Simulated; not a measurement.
# Zr2Cl2N2, a composed functional: a self-consistent calculation at fixed positions

Program: an electronic-structure code (development build), plane waves with its own PAW datasets. The cell is a crystal's, with a point defect. It was generated, and needn't be a real material.

## Input

Lengths are in Å, energies in eV and positions fractional. Keys for the starting density, mixing and convergence are left out.

```yaml
crystal:
  lattice:
    - [1.786773, 3.102157, -0.062723]
    - [-1.754789, 3.08369, 0.010744]
    - [-0.198698, -2.138758, 9.1808]
  atoms:
    - { symbol: Zr, position: [0.394184, 0.386047, 0.15331] }
    - { symbol: Cl, position: [0.622752, 0.610735, 0.834026] }
    - { symbol: "N", position: [0.219402, 0.197061, 0.611262] }
    - { symbol: "N", position: [0.804483, 0.78922, 0.394867] }
    - { symbol: Cl, position: [0.096934, 0.134927, 0.361769] }
    - { symbol: Zr, position: [0.890215, 0.885473, 0.641286] }
kpoints:
  mp_grid: { grid: [6, 6, 2], shift: [0.0, 0.5, 0.0] }
magnetization:
  spin_polarized: false
scf:
  occupations: { method: fermi_dirac, width: 0.0259 }
  lower_state_search: "off"
hamiltonian:
  pseudopotentials: { kind: paw }
  xc: { exchange: { pbe: 0.79, b88: 0.21 }, correlation: vwn5 }
basis:
  ecutwfc: 420
```

## Result

- Free energy: -11440.8324 eV per cell, -1906.8054 eV per atom (its zero depends on the PAW datasets)
- Energy extrapolated to zero smearing: -11440.8274 eV per cell
- Valence electrons: 48
- k-points at the start of the run: 36
- Spin: not polarised

Electrons near each atom are the smooth valence density's integral over a sphere (radii in Å: Zr 1.40, Cl 1.28, N 1.02). The spheres may overlap, only waves up to 11 Å⁻¹ are summed, and the values aren't ionic charges.

| Atom | Electrons |
|---|---|
| Zr 1 | 9.81 |
| Cl 2 | 6.34 |
| N 3 | 5.10 |
| N 4 | 4.70 |
| Cl 5 | 6.44 |
| Zr 6 | 10.44 |

Long-wave Fourier components of the smooth valence density, as the integral over the cell of the density times exp(-iG·r), in electrons:

| h k l | d, Å | Re | Im |
|---|---|---|---|
| 0 0 1 | 9.157 | -9.08 | 0.37 |
| 0 0 2 | 4.578 | -6.40 | -6.93 |
| 1 1 -1 | 3.079 | 1.74 | 0.28 |
| 0 0 3 | 3.052 | 1.95 | -0.39 |
| 1 0 0 | 3.051 | 2.15 | 0.43 |
| 0 1 0 | 3.049 | 1.73 | -0.29 |
| 1 0 -1 | 3.039 | -4.79 | -4.43 |
| 1 1 0 | 3.006 | -3.07 | 4.66 |
| 0 1 -1 | 2.969 | -3.74 | -4.97 |
| 1 1 -2 | 2.837 | -14.8 | 0.16 |
| 0 1 1 | 2.823 | -14.4 | 1.30 |
| 1 0 1 | 2.769 | -13.7 | 0.95 |
| 1 0 -2 | 2.742 | 7.67 | -0.77 |
| 1 1 1 | 2.676 | 6.76 | -0.67 |

This state isn't known to be the ground state.
